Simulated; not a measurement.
# B4Br6, a composed functional: a self-consistent calculation at fixed positions

Program: an electronic-structure code (development build), plane waves with its own PAW datasets. The cell is a known structure type with other elements put in, at an estimated volume. It was generated, and needn't be a real material.

## Input

Lengths are in Å, energies in eV and positions fractional. Keys for the starting density, mixing and convergence are left out.

```yaml
crystal:
  lattice:
    - [0.0, 3.710954, 0.0]
    - [7.461985, -1.855477, 0.0]
    - [1.693505, 0.0, -6.879163]
  atoms:
    - { symbol: B, position: [0.0905, 0.181, 0.2054] }
    - { symbol: B, position: [0.9095, 0.819, 0.7946] }
    - { symbol: B, position: [0.65866, 0.31732, 0.68598] }
    - { symbol: B, position: [0.34134, 0.68268, 0.31402] }
    - { symbol: Br, position: [0.1645, 0.329, 0.8902] }
    - { symbol: Br, position: [0.8355, 0.671, 0.1098] }
    - { symbol: Br, position: [0.1733, 0.3466, 0.4368] }
    - { symbol: Br, position: [0.8267, 0.6534, 0.5632] }
    - { symbol: Br, position: [0.4959, 0.9918, 0.7434] }
    - { symbol: Br, position: [0.5041, 0.0082, 0.2566] }
kpoints:
  mp_grid: { grid: [3, 2, 2], shift: [0, 0, 0] }
magnetization:
  spin_polarized: false
scf:
  occupations: { method: gaussian, width: 0.1832 }
hamiltonian:
  pseudopotentials: { kind: paw }
  xc:
    exchange: pbe
    correlation: pbe
    exx: { coeff: 0.195, omega: 0.168 }
basis:
  ecutwfc: 420
```

## Result

The hybrid ran on the mesh above. Its free energy and density were then corrected to a 5×3×3 mesh, by adding the change that a PBE run showed between the two meshes.

- Free energy: -17319.7046 eV per cell, -1731.9705 eV per atom (its zero depends on the PAW datasets)
- Valence electrons: 54
- k-points at the start of the run: 8
- Spin: not polarised

Electrons near each atom are the smooth valence density's integral over a sphere (radii in Å: B 1.15, Br 1.40). The spheres may overlap, only waves up to 11 Å⁻¹ are summed, and the values aren't ionic charges.

| Atom | Electrons |
|---|---|
| B 1 | 2.40 |
| B 2 | 2.40 |
| B 3 | 2.31 |
| B 4 | 2.31 |
| Br 5 | 6.14 |
| Br 6 | 6.14 |
| Br 7 | 6.14 |
| Br 8 | 6.14 |
| Br 9 | 6.15 |
| Br 10 | 6.15 |

Long-wave Fourier components of the smooth valence density, as its integral over the cell times exp(-iG·r), in electrons:

| h k l | d, Å | Re | Im |
|---|---|---|---|
| 0 1 0 | 7.246 | -0.54 | 0.00 |
| 0 0 1 | 6.879 | -2.85 | 0.00 |
| 0 1 1 | 5.718 | 4.46 | 0.00 |
| 0 1 -1 | 4.482 | 0.54 | 0.00 |
| 0 2 0 | 3.623 | -3.42 | 0.00 |
| 1 0 0 | 3.595 | 0.73 | 0.00 |
| 1 -1 0 | 3.595 | 0.73 | 0.00 |
| 0 2 1 | 3.577 | -7.11 | 0.00 |
| 0 1 2 | 3.442 | -3.72 | 0.00 |
| 0 0 2 | 3.440 | -5.16 | 0.00 |
| 1 0 1 | 3.267 | -0.79 | 0.00 |
| 1 -1 -1 | 3.267 | -0.79 | 0.00 |
| 1 0 -1 | 3.111 | 3.22 | 0.00 |
| 1 -1 1 | 3.111 | 3.22 | 0.00 |

This state isn't known to be the ground state.
